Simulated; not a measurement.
# F6C2K2, r2SCAN: a self-consistent calculation at fixed positions

Program: an electronic-structure code (development build), plane waves with its own PAW datasets. The cell is a known structure type with other elements put in, at an estimated volume. It was generated, and needn't be a real material.

## Input

Lengths are in Å, energies in eV and positions fractional. Keys for the starting density, mixing and convergence are left out.

```yaml
crystal:
  lattice:
    - [-0.363512, 5.642599, 0.0]
    - [2.641152, 2.8213, 4.154822]
    - [2.641152, 2.8213, -4.154822]
  atoms:
    - { symbol: F, position: [0.963, 0.239, 0.239] }
    - { symbol: F, position: [0.037, 0.761, 0.761] }
    - { symbol: F, position: [0.5, 0.2305, 0.7695] }
    - { symbol: F, position: [0.5, 0.7695, 0.2305] }
    - { symbol: F, position: [0.442, 0.278, 0.278] }
    - { symbol: F, position: [0.558, 0.722, 0.722] }
    - { symbol: C, position: [0.5, 0.5, 0.5] }
    - { symbol: K, position: [0.0, 0.2516, 0.7484] }
    - { symbol: K, position: [0.0, 0.7484, 0.2516] }
    - { symbol: C, position: [0.5, 0.0, 0.0] }
kpoints:
  mp_grid: { grid: [5, 4, 4], shift: [0.5, 0.0, 0.0] }
magnetization:
  spin_polarized: false
scf:
  occupations: { method: fermi_dirac }
  lower_state_search: "off"
hamiltonian:
  pseudopotentials: { kind: paw }
  xc: r2scan
total_charge: -1
basis:
  ecutwfc: 500
```

## Result

- Free energy: -8433.8265 eV per cell, -843.3827 eV per atom (its zero depends on the PAW datasets)
- Energy extrapolated to zero smearing: -8433.7715 eV per cell
- Valence electrons: 69
- k-points at the start of the run: 27
- Spin: not polarised

Electrons near each atom are the smooth valence density's integral over a sphere (radii in Å: F 0.96, C 1.06, K 1.40). The spheres may overlap, only waves up to 11 Å⁻¹ are summed, and the values aren't ionic charges.

| Atom | Electrons |
|---|---|
| F 1 | 6.67 |
| F 2 | 6.67 |
| F 3 | 6.67 |
| F 4 | 6.67 |
| F 5 | 6.68 |
| F 6 | 6.68 |
| C 7 | 2.99 |
| K 8 | 7.86 |
| K 9 | 7.86 |
| C 10 | 2.99 |

Long-wave Fourier components of the smooth valence density, as its integral over the cell times exp(-iG·r), in electrons:

| h k l | d, Å | Re | Im |
|---|---|---|---|
| 1 0 1 | 4.668 | -0.28 | 0.00 |
| 1 1 0 | 4.668 | -0.28 | 0.00 |
| 0 0 1 | 4.663 | 0.08 | 0.00 |
| 0 1 0 | 4.663 | 0.08 | 0.00 |
| 0 1 -1 | 4.155 | 5.54 | 0.00 |
| 1 0 0 | 4.122 | -4.67 | 0.00 |
| 1 1 1 | 3.865 | -4.43 | 0.00 |
| 1 1 -1 | 2.926 | -2.71 | 0.00 |
| 1 -1 1 | 2.926 | -2.71 | 0.00 |
| 1 0 2 | 2.830 | -2.28 | 0.00 |
| 1 2 0 | 2.830 | -2.28 | 0.00 |
| 2 1 1 | 2.821 | 5.31 | 0.00 |
| 0 1 1 | 2.817 | 3.42 | 0.00 |
| 1 2 -1 | 2.486 | 4.77 | 0.00 |

This state isn't known to be the ground state.
